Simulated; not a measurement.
# CrN2Cl2, RPBE with spin-orbit coupling: a self-consistent calculation at fixed positions

Program: an electronic-structure code (development build), plane waves with its own PAW datasets. The cell is a known structure type with other elements put in, at an estimated volume. It was generated, and needn't be a real material.

## Input

Lengths are in Å, energies in eV and positions fractional. Keys for the starting density, mixing and convergence are left out.

```yaml
crystal:
  lattice:
    - [3.89927728, 3.9520865, 0.0]
    - [3.89927728, -3.9520865, 0.0]
    - [0.0, 0.0, -3.77558115]
  atoms:
    - { symbol: Cr, position: [0.0, 0.0, 0.0], spin: 3, spin_axis: [0.70233, 0.71185, 0.0] }
    - { symbol: "N", position: [0.25, 0.75, 0.0] }
    - { symbol: "N", position: [0.75, 0.25, 0.0] }
    - { symbol: Cl, position: [0.226, 0.226, 0.5] }
    - { symbol: Cl, position: [0.774, 0.774, 0.5] }
kpoints:
  mp_grid: { grid: [3, 3, 5], shift: [0.0, 0.0, 0.5] }
magnetization:
  noncollinear: true
  spin_orbit: true
scf:
  occupations: { method: fermi_dirac, width: 0.1338 }
hamiltonian:
  pseudopotentials: { kind: paw_fr }
  xc: rpbe
basis:
  ecutwfc: 420
```

## Result

- Free energy: -6315.6787 eV per cell, -1263.1357 eV per atom (its zero depends on the PAW datasets)
- Energy extrapolated to zero smearing: -6315.6702 eV per cell
- Valence electrons: 38
- k-points at the start of the run: 15
- Spin: spinor wavefunctions
- Total spin moment of the cell: about (-0.7, -1.9, 0.0) μB

Electrons near each atom are the smooth valence density's integral over a sphere (radii in Å: Cr 1.40, N 1.02, Cl 1.28). The spheres may overlap, only waves up to 11 Å⁻¹ are summed, and the values aren't ionic charges. The spin moments are the program's own, under a smooth weight round each atom that overlaps its neighbours', so an atom can show some of a neighbour's spin and they needn't add up to the total.

| Atom | Electrons | Spin moment (x, y, z), μB |
|---|---|---|
| Cr 1 | 13.23 | 0.77, 2.12, 0.00 |
| N 2 | 4.25 | -0.58, -1.64, 0.00 |
| N 3 | 4.25 | -0.58, -1.64, 0.00 |
| Cl 4 | 6.13 | -0.04, -0.12, 0.00 |
| Cl 5 | 6.13 | -0.04, -0.12, 0.00 |

Long-wave Fourier components of the smooth valence density, as its integral over the cell times exp(-iG·r), in electrons:

| h k l | d, Å | Re | Im |
|---|---|---|---|
| 0 1 0 | 5.551 | 13.7 | 0.00 |
| 1 0 0 | 5.551 | 13.7 | 0.00 |
| 1 -1 0 | 3.952 | 12.2 | 0.00 |
| 1 1 0 | 3.899 | 9.44 | 0.00 |
| 0 0 1 | 3.776 | 8.89 | 0.00 |
| 0 1 1 | 3.122 | 8.36 | 0.00 |
| 0 1 -1 | 3.122 | 8.36 | 0.00 |
| 1 0 1 | 3.122 | 8.36 | 0.00 |
| 1 0 -1 | 3.122 | 8.36 | 0.00 |
| 0 2 0 | 2.776 | -2.99 | 0.00 |
| 2 0 0 | 2.776 | -2.99 | 0.00 |
| 1 -1 1 | 2.730 | -3.18 | 0.00 |
| 1 -1 -1 | 2.730 | -3.18 | 0.00 |
| 1 1 1 | 2.712 | 20.3 | 0.00 |

This state isn't known to be the ground state.
